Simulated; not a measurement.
# Pt2CdSr2Li2S2H2, r2SCAN: a self-consistent calculation at fixed positions

Program: an electronic-structure code (development build), plane waves with its own PAW datasets. The cell is a stack of two films. It was generated, and needn't be a real material.

## Input

Lengths are in Å, energies in eV and positions fractional. Keys for the starting density, mixing and convergence are left out.

```yaml
crystal:
  lattice:
    - [4.249758, -0.008532, -0.069239]
    - [-1.128703, -5.726028, 0.064201]
    - [-0.153672, -0.073995, 9.656442]
  atoms:
    - { symbol: Pt, position: [0.955084, 0.764946, 0.315268] }
    - { symbol: Pt, position: [0.796516, 0.467317, 0.081324] }
    - { symbol: Cd, position: [0.522724, 0.902363, 0.46754] }
    - { symbol: Sr, position: [0.518861, 0.907191, 0.099858] }
    - { symbol: Sr, position: [0.247332, 0.319722, 0.304443] }
    - { symbol: Li, position: [0.127287, 0.712148, 0.90559] }
    - { symbol: Li, position: [0.146729, 0.199759, 0.888833] }
    - { symbol: S, position: [0.090802, 0.463313, 0.680648] }
    - { symbol: S, position: [0.647438, 0.950195, 0.894653] }
    - { symbol: H, position: [0.603234, 0.949754, 0.750911] }
    - { symbol: H, position: [0.735351, 0.447463, 0.678989] }
kpoints:
  mp_grid: { grid: [4, 3, 2], shift: [0.5, 0.0, 0.0] }
magnetization:
  spin_polarized: false
scf:
  occupations: { method: fermi_dirac, width: 0.0591 }
  lower_state_search: "off"
hamiltonian:
  pseudopotentials: { kind: paw }
  xc: r2scan
basis:
  ecutwfc: 500
```

## Result

- Free energy: -42707.6207 eV per cell, -3882.5110 eV per atom (its zero depends on the PAW datasets)
- Energy extrapolated to zero smearing: -42707.6120 eV per cell
- Valence electrons: 96
- k-points at the start of the run: 12
- Spin: not polarised

Electrons near each atom are the smooth valence density's integral over a sphere (radii in Å: Pt 1.40, Cd 1.40, Sr 1.40, Li 1.40, S 1.32, H 0.66). The spheres may overlap, only waves up to 11 Å⁻¹ are summed, and the values aren't ionic charges.

| Atom | Electrons |
|---|---|
| Pt 1 | 17.00 |
| Pt 2 | 16.95 |
| Cd 3 | 18.74 |
| Sr 4 | 8.59 |
| Sr 5 | 8.03 |
| Li 6 | 2.89 |
| Li 7 | 2.68 |
| S 8 | 5.30 |
| S 9 | 5.92 |
| H 10 | 0.71 |
| H 11 | 0.63 |

Long-wave Fourier components of the smooth valence density, as its integral over the cell times exp(-iG·r), in electrons:

| h k l | d, Å | Re | Im |
|---|---|---|---|
| 0 0 1 | 9.652 | -0.24 | -28.2 |
| 0 1 0 | 5.728 | 3.74 | 20.4 |
| 0 1 1 | 4.960 | -4.88 | -9.92 |
| 0 1 -1 | 4.892 | -26.3 | -12.2 |
| 0 0 2 | 4.826 | 8.09 | 7.16 |
| 1 0 0 | 4.170 | -1.42 | 12.8 |
| 1 0 -1 | 3.868 | 1.63 | 15.0 |
| 1 0 1 | 3.789 | 13.0 | 5.82 |
| 1 -1 0 | 3.727 | -16.0 | -1.14 |
| 0 1 2 | 3.720 | -0.49 | 21.2 |
| 0 1 -2 | 3.662 | 20.7 | -13.1 |
| 1 -1 -1 | 3.519 | 12.2 | -6.88 |
| 1 -1 1 | 3.436 | -14.6 | -15.4 |
| 0 0 3 | 3.217 | 3.47 | -13.2 |

This state isn't known to be the ground state.
